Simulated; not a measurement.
# Pb2F2Cl, r2SCAN: a self-consistent calculation at fixed positions

Program: an electronic-structure code (development build), plane waves with its own PAW datasets. The cell is a known structure type with other elements put in, at an estimated volume. It was generated, and needn't be a real material.

## Input

Lengths are in Å, energies in eV and positions fractional. Keys for the starting density, mixing and convergence are left out.

```yaml
crystal:
  lattice:
    - [0.0, 4.036603, 0.0]
    - [4.036603, 0.0, 0.0]
    - [2.018301, 2.018301, -6.710465]
  atoms:
    - { symbol: Pb, position: [0.15, 0.15, 0.7] }
    - { symbol: Pb, position: [0.85, 0.85, 0.3] }
    - { symbol: F, position: [0.75, 0.25, 0.5] }
    - { symbol: F, position: [0.25, 0.75, 0.5] }
    - { symbol: Cl, position: [0.5, 0.5, 0.0] }
kpoints:
  mp_grid: { grid: [5, 5, 3], shift: [0.5, 0.5, 0.0] }
magnetization:
  spin_polarized: false
scf:
  occupations: { method: fermi_dirac }
  lower_state_search: "off"
hamiltonian:
  pseudopotentials: { kind: paw }
  xc: r2scan
basis:
  ecutwfc: 500
```

## Result

- Free energy: -26547.1004 eV per cell, -5309.4201 eV per atom (its zero depends on the PAW datasets)
- Energy extrapolated to zero smearing: -26547.0577 eV per cell
- Valence electrons: 49
- k-points at the start of the run: 24
- Spin: not polarised

Electrons near each atom are the smooth valence density's integral over a sphere (radii in Å: Pb 1.40, F 0.96, Cl 1.28). The spheres may overlap, only waves up to 11 Å⁻¹ are summed, and the values aren't ionic charges.

| Atom | Electrons |
|---|---|
| Pb 1 | 11.81 |
| Pb 2 | 11.81 |
| F 3 | 6.73 |
| F 4 | 6.73 |
| Cl 5 | 6.15 |

Long-wave Fourier components of the smooth valence density, as its integral over the cell times exp(-iG·r), in electrons:

| h k l | d, Å | Re | Im |
|---|---|---|---|
| 0 0 1 | 6.710 | -14.5 | 0.00 |
| 0 1 1 | 3.865 | 6.14 | 0.00 |
| 1 0 1 | 3.865 | 6.14 | 0.00 |
| 0 1 0 | 3.865 | 6.14 | 0.00 |
| 1 0 0 | 3.865 | 6.14 | 0.00 |
| 0 0 2 | 3.355 | 2.23 | 0.00 |
| 0 1 -1 | 2.997 | -17.7 | 0.00 |
| 1 0 -1 | 2.997 | -17.7 | 0.00 |
| 0 1 2 | 2.997 | -17.7 | 0.00 |
| 1 0 2 | 2.997 | -17.7 | 0.00 |
| 1 1 1 | 2.854 | 6.74 | 0.00 |
| 1 -1 0 | 2.854 | 6.74 | 0.00 |
| 1 1 0 | 2.627 | 9.00 | 0.00 |
| 1 1 2 | 2.627 | 9.00 | 0.00 |

This state isn't known to be the ground state.
